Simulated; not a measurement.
# FeO3Cs, ωPBEh: a self-consistent calculation at fixed positions

Program: an electronic-structure code (development build), plane waves with its own PAW datasets. The cell is a known structure type with other elements put in, at an estimated volume. It was generated, and needn't be a real material.

## Input

Lengths are in Å, energies in eV and positions fractional. Keys for the starting density, mixing and convergence are left out.

```yaml
crystal:
  lattice:
    - [4.207139, 0.0, 0.0]
    - [0.0, 4.207139, 0.0]
    - [0.0, 0.0, 4.207139]
  atoms:
    - { symbol: Fe, position: [0.5, 0.5, 0.5], spin: 4.0 }
    - { symbol: O, position: [0.5, 0.5, 0.0] }
    - { symbol: O, position: [0.0, 0.5, 0.5] }
    - { symbol: O, position: [0.5, 0.0, 0.5] }
    - { symbol: Cs, position: [0.0, 0.0, 0.0] }
kpoints:
  mp_grid: { grid: [3, 3, 3], shift: [0, 0, 0] }
magnetization:
  spin_polarized: true
scf:
  occupations: { method: fermi_dirac }
hamiltonian:
  pseudopotentials: { kind: paw }
  xc: wpbeh
basis:
  ecutwfc: 420
```

## Result

The hybrid ran on the mesh above. Its free energy and density were then corrected to a 4×4×4 mesh, by adding the change that a PBE run showed between the two meshes.

- Free energy: -11849.8417 eV per cell, -2369.9683 eV per atom (its zero depends on the PAW datasets)
- Valence electrons: 43
- Spin: collinear
- Total spin moment of the cell: about 7.2 μB

Electrons near each atom are the smooth valence density's integral over a sphere (radii in Å: Fe 1.40, O 0.95, Cs 1.40). The spheres may overlap, only waves up to 11 Å⁻¹ are summed, and the values aren't ionic charges. The spin moments are the program's own, from other spheres that don't overlap.

| Atom | Electrons | Spin moment, μB |
|---|---|---|
| Fe 1 | 15.29 | 4.00 |
| O 2 | 5.48 | 0.84 |
| O 3 | 5.48 | 0.84 |
| O 4 | 5.48 | 0.84 |
| Cs 5 | 6.77 | 0.05 |

Long-wave Fourier components of the smooth valence density, as its integral over the cell times exp(-iG·r), in electrons:

| h k l | d, Å | Re | Im |
|---|---|---|---|
| 0 0 1 | 4.207 | -13.1 | 0.00 |
| 0 1 0 | 4.207 | -13.1 | 0.00 |
| 1 0 0 | 4.207 | -13.1 | 0.00 |
| 0 1 1 | 2.975 | 9.56 | 0.00 |
| 0 1 -1 | 2.975 | 9.71 | 0.00 |
| 1 0 1 | 2.975 | 9.56 | 0.00 |
| 1 0 -1 | 2.975 | 9.71 | 0.00 |
| 1 1 0 | 2.975 | 9.71 | 0.00 |
| 1 -1 0 | 2.975 | 9.56 | 0.00 |
| 1 1 1 | 2.429 | 3.01 | 0.00 |
| 1 1 -1 | 2.429 | 3.37 | 0.00 |
| 1 -1 1 | 2.429 | 3.01 | 0.00 |
| 1 -1 -1 | 2.429 | 3.01 | 0.00 |
| 0 0 2 | 2.104 | 19.1 | 0.00 |

This state isn't known to be the ground state. A hybrid can settle in a wrong state on a partly filled d or f shell, so these values are doubtful.
